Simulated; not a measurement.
# Eu2As2Ag2, r2SCAN: a self-consistent calculation at fixed positions

Program: an electronic-structure code (development build), plane waves with its own PAW datasets. The cell is strained, with displaced atoms. It was generated, and needn't be a real material.

## Input

Lengths are in Å, energies in eV and positions fractional. Keys for the starting density, mixing and convergence are left out.

```yaml
crystal:
  lattice:
    - [2.058456, 3.619114, 0.044084]
    - [-2.464266, 3.853408, -0.038822]
    - [0.148829, 0.005454, 8.766377]
  atoms:
    - { symbol: Eu, position: [0.041406, 0.010028, 0.996572] }
    - { symbol: Eu, position: [0.040657, 0.978469, 0.476218] }
    - { symbol: As, position: [0.289506, 0.332585, 0.2274] }
    - { symbol: As, position: [0.613922, 0.730757, 0.7419] }
    - { symbol: Ag, position: [0.330246, 0.331331, 0.750035] }
    - { symbol: Ag, position: [0.694677, 0.694006, 0.256387] }
kpoints:
  mp_grid: { grid: [5, 5, 2], shift: [0.0, 0.0, 0.5] }
magnetization:
  spin_polarized: false
scf:
  occupations: { method: fermi_dirac, width: 0.0605 }
  lower_state_search: standard
hamiltonian:
  pseudopotentials: { kind: paw }
  xc: r2scan
basis:
  ecutwfc: 500
```

## Result

- Free energy: -42486.3983 eV per cell, -7081.0664 eV per atom (its zero depends on the PAW datasets)
- Energy extrapolated to zero smearing: -42486.3144 eV per cell
- Valence electrons: 102
- k-points at the start of the run: 25
- Spin: not polarised

Electrons near each atom are the smooth valence density's integral over a sphere (radii in Å: Eu 1.40, As 1.40, Ag 1.40). The spheres may overlap, only waves up to 11 Å⁻¹ are summed, and the values aren't ionic charges.

| Atom | Electrons |
|---|---|
| Eu 1 | 14.68 |
| Eu 2 | 14.68 |
| As 3 | 14.34 |
| As 4 | 14.19 |
| Ag 5 | 18.22 |
| Ag 6 | 18.35 |

Long-wave Fourier components of the smooth valence density, as its integral over the cell times exp(-iG·r), in electrons:

| h k l | d, Å | Re | Im |
|---|---|---|---|
| 0 0 1 | 8.762 | 0.74 | -1.83 |
| 0 0 2 | 4.381 | -30.6 | 0.81 |
| 0 1 0 | 4.046 | 3.95 | 3.35 |
| 1 1 0 | 3.721 | -11.3 | -3.55 |
| 0 1 -1 | 3.715 | -5.40 | -5.54 |
| 1 0 0 | 3.683 | -1.45 | -8.44 |
| 0 1 1 | 3.632 | 4.68 | -4.03 |
| 1 0 1 | 3.433 | 7.30 | -11.4 |
| 1 1 1 | 3.430 | -4.81 | 3.35 |
| 1 1 -1 | 3.420 | 3.33 | -3.79 |
| 1 0 -1 | 3.358 | -6.56 | 6.32 |
| 0 1 -2 | 3.017 | 38.2 | -6.12 |
| 0 1 2 | 2.929 | 31.8 | 2.66 |
| 0 0 3 | 2.921 | -0.19 | -4.35 |

This state isn't known to be the ground state.
